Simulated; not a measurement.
# Be4P2, PBE: a self-consistent calculation at fixed positions

Program: an electronic-structure code (development build), plane waves with its own PAW datasets. The cell is a known structure type with other elements put in, at an estimated volume. It was generated, and needn't be a real material.

## Input

Lengths are in Å, energies in eV and positions fractional. Keys for the starting density, mixing and convergence are left out.

```yaml
crystal:
  lattice:
    - [3.263074, 0.0, 0.0]
    - [0.0, 3.263074, 0.0]
    - [0.0, 0.0, 5.762314]
  atoms:
    - { symbol: Be, position: [0.0, 0.0, 0.0] }
    - { symbol: Be, position: [0.5, 0.5, 0.0] }
    - { symbol: Be, position: [0.5, 0.0, 0.675] }
    - { symbol: Be, position: [0.0, 0.5, 0.325] }
    - { symbol: P, position: [0.5, 0.0, 0.275] }
    - { symbol: P, position: [0.0, 0.5, 0.725] }
kpoints:
  mp_grid: { grid: [6, 6, 3], shift: [0.0, 0.0, 0.0] }
magnetization:
  spin_polarized: false
scf:
  occupations: { method: fermi_dirac }
  lower_state_search: "off"
hamiltonian:
  pseudopotentials: { kind: paw }
  xc: pbe
basis:
  ecutwfc: 420
```

## Result

- Free energy: -1881.5741 eV per cell, -313.5957 eV per atom (its zero depends on the PAW datasets)
- Energy extrapolated to zero smearing: -1881.5622 eV per cell
- Valence electrons: 18
- k-points at the start of the run: 20
- Spin: not polarised

Electrons near each atom are the smooth valence density's integral over a sphere (radii in Å: Be 1.31, P 1.39). The spheres may overlap, only waves up to 11 Å⁻¹ are summed, and the values aren't ionic charges.

| Atom | Electrons |
|---|---|
| Be 1 | 2.38 |
| Be 2 | 2.38 |
| Be 3 | 2.13 |
| Be 4 | 2.13 |
| P 5 | 4.95 |
| P 6 | 4.95 |

Long-wave Fourier components of the smooth valence density, as its integral over the cell times exp(-iG·r), in electrons:

| h k l | d, Å | Re | Im |
|---|---|---|---|
| 0 0 1 | 5.762 | 0.40 | 0.00 |
| 0 0 2 | 2.881 | -2.72 | 0.00 |
| 0 1 1 | 2.839 | 0.00 | -2.28 |
| 0 1 -1 | 2.839 | 0.00 | 2.28 |
| 1 0 1 | 2.839 | 0.00 | 2.28 |
| 1 0 -1 | 2.839 | 0.00 | -2.28 |
| 1 1 0 | 2.307 | -1.57 | 0.00 |
| 1 -1 0 | 2.307 | -1.57 | 0.00 |
| 0 1 2 | 2.160 | 0.00 | 0.20 |
| 0 1 -2 | 2.160 | 0.00 | -0.20 |
| 1 0 2 | 2.160 | 0.00 | -0.20 |
| 1 0 -2 | 2.160 | 0.00 | 0.20 |
| 1 1 1 | 2.142 | 0.45 | 0.00 |
| 1 1 -1 | 2.142 | 0.45 | 0.00 |

This state isn't known to be the ground state.
